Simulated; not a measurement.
# BSi2Ni6, revPBE: a self-consistent calculation at fixed positions

Program: an electronic-structure code (development build), plane waves with its own PAW datasets. The cell is strained, with displaced atoms. It was generated, and needn't be a real material.

## Input

Lengths are in Å, energies in eV and positions fractional. Keys for the starting density, mixing and convergence are left out.

```yaml
crystal:
  lattice:
    - [6.271747, -0.065733, -0.060763]
    - [-3.1928, 5.385768, -0.063858]
    - [-0.028814, -0.051602, 2.759641]
  atoms:
    - { symbol: B, position: [0.021199, 0.017565, 0.49786] }
    - { symbol: Si, position: [0.366641, 0.670101, 0.98294] }
    - { symbol: Si, position: [0.674291, 0.35363, 0.02852] }
    - { symbol: Ni, position: [0.638553, 0.000893, 0.551126] }
    - { symbol: Ni, position: [0.372144, 0.374833, 0.561543] }
    - { symbol: Ni, position: [0.974469, 0.583849, 0.490225] }
    - { symbol: Ni, position: [0.258876, 0.027618, 0.027647] }
    - { symbol: Ni, position: [0.760702, 0.751031, 0.954717] }
    - { symbol: Ni, position: [0.957018, 0.236513, 0.937858] }
kpoints:
  mp_grid: { grid: [4, 4, 6], shift: [0.5, 0.5, 0.5] }
magnetization:
  spin_polarized: false
scf:
  occupations: { method: gaussian, width: 0.0363 }
  lower_state_search: "off"
hamiltonian:
  pseudopotentials: { kind: paw }
  xc: revpbe
basis:
  ecutwfc: 420
```

## Result

- Free energy: -36494.3168 eV per cell, -4054.9241 eV per atom (its zero depends on the PAW datasets)
- Energy extrapolated to zero smearing: -36494.3145 eV per cell
- Valence electrons: 119
- k-points at the start of the run: 48
- Spin: not polarised

Electrons near each atom are the smooth valence density's integral over a sphere (radii in Å: B 1.15, Si 1.40, Ni 1.38). The spheres may overlap, only waves up to 11 Å⁻¹ are summed, and the values aren't ionic charges.

| Atom | Electrons |
|---|---|
| B 1 | 3.08 |
| Si 2 | 3.90 |
| Si 3 | 4.32 |
| Ni 4 | 18.40 |
| Ni 5 | 18.26 |
| Ni 6 | 18.17 |
| Ni 7 | 18.15 |
| Ni 8 | 18.30 |
| Ni 9 | 18.52 |

Long-wave Fourier components of the smooth valence density, as its integral over the cell times exp(-iG·r), in electrons:

| h k l | d, Å | Re | Im |
|---|---|---|---|
| 1 -1 0 | 5.461 | 8.65 | 1.23 |
| 1 0 0 | 5.359 | 9.48 | 7.81 |
| 0 1 0 | 5.349 | 7.64 | -6.26 |
| 2 -1 0 | 3.135 | -35.5 | -9.65 |
| 1 -2 0 | 3.129 | -21.0 | 4.82 |
| 1 1 0 | 3.071 | -30.5 | 3.07 |
| 0 0 1 | 2.758 | 0.38 | 14.6 |
| 2 -2 0 | 2.731 | 1.63 | -8.88 |
| 2 0 0 | 2.679 | -4.34 | 13.9 |
| 0 2 0 | 2.675 | 6.32 | -4.95 |
| 1 0 -1 | 2.489 | 19.0 | 1.93 |
| 0 1 -1 | 2.489 | 14.0 | 0.85 |
| 1 -1 1 | 2.462 | 5.22 | 2.25 |
| 1 -1 -1 | 2.461 | 25.5 | -7.83 |

This state isn't known to be the ground state.
